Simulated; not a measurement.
# Ge6Sm8, a composed functional: a self-consistent calculation at fixed positions

Program: an electronic-structure code (development build), plane waves with its own PAW datasets. The cell is a known structure type with other elements put in, at an estimated volume. It was generated, and needn't be a real material.

## Input

Lengths are in Å, energies in eV and positions fractional. Keys for the starting density, mixing and convergence are left out.

```yaml
crystal:
  lattice:
    - [-4.427708, 4.427708, 4.427708]
    - [4.427708, -4.427708, 4.427708]
    - [4.427708, 4.427708, -4.427708]
  atoms:
    - { symbol: Ge, position: [0.25, 0.625, 0.375] }
    - { symbol: Ge, position: [0.375, 0.25, 0.625] }
    - { symbol: Ge, position: [0.75, 0.875, 0.125] }
    - { symbol: Ge, position: [0.125, 0.75, 0.875] }
    - { symbol: Ge, position: [0.625, 0.375, 0.25] }
    - { symbol: Ge, position: [0.875, 0.125, 0.75] }
    - { symbol: Sm, position: [0.148, 0.148, 0.148] }
    - { symbol: Sm, position: [0.852, 0.5, 0.0] }
    - { symbol: Sm, position: [0.5, 0.0, 0.352] }
    - { symbol: Sm, position: [0.0, 0.852, 0.5] }
    - { symbol: Sm, position: [0.352, 0.5, 0.0] }
    - { symbol: Sm, position: [0.648, 0.648, 0.648] }
    - { symbol: Sm, position: [0.0, 0.352, 0.5] }
    - { symbol: Sm, position: [0.5, 0.0, 0.852] }
kpoints:
  mp_grid: { grid: [3, 3, 3], shift: [0.5, 0.5, 0.5] }
magnetization:
  spin_polarized: false
scf:
  occupations: { method: gaussian, width: 0.0207 }
  lower_state_search: "off"
hamiltonian:
  pseudopotentials: { kind: paw }
  xc: { exchange: slater, correlation: lyp }
basis:
  ecutwfc: 420
```

## Result

- Free energy: -88815.3026 eV per cell, -6343.9502 eV per atom (its zero depends on the PAW datasets)
- Energy extrapolated to zero smearing: -88815.2650 eV per cell
- Valence electrons: 212
- k-points at the start of the run: 4
- Spin: not polarised

Electrons near each atom are the smooth valence density's integral over a sphere (radii in Å: Ge 1.40, Sm 1.40). The spheres may overlap, only waves up to 11 Å⁻¹ are summed, and the values aren't ionic charges.

| Atom | Electrons |
|---|---|
| Ge 1 | 13.01 |
| Ge 2 | 13.01 |
| Ge 3 | 13.01 |
| Ge 4 | 13.01 |
| Ge 5 | 13.01 |
| Ge 6 | 13.01 |
| Sm 7 | 13.74 |
| Sm 8 | 13.74 |
| Sm 9 | 13.74 |
| Sm 10 | 13.74 |
| Sm 11 | 13.74 |
| Sm 12 | 13.74 |
| Sm 13 | 13.74 |
| Sm 14 | 13.74 |

Long-wave Fourier components of the smooth valence density, as its integral over the cell times exp(-iG·r), in electrons:

| h k l | d, Å | Re | Im |
|---|---|---|---|
| 0 1 1 | 3.615 | -4.57 | 10.9 |
| 0 1 -2 | 3.615 | -4.57 | 10.9 |
| 0 2 -1 | 3.615 | 4.57 | 10.9 |
| 1 0 1 | 3.615 | -4.57 | 10.9 |
| 1 0 -2 | 3.615 | 4.57 | -10.9 |
| 1 1 0 | 3.615 | -4.57 | 10.9 |
| 1 1 -2 | 3.615 | 4.57 | -10.9 |
| 1 -2 0 | 3.615 | -4.57 | 10.9 |
| 1 -2 1 | 3.615 | 4.57 | -10.9 |
| 2 0 -1 | 3.615 | -4.57 | -10.9 |
| 2 -1 0 | 3.615 | 4.57 | 10.9 |
| 2 -1 -1 | 3.615 | 4.57 | 10.9 |
| 0 0 2 | 3.131 | 5.89 | 0.00 |
| 0 2 0 | 3.131 | 5.89 | 0.00 |

This state isn't known to be the ground state.
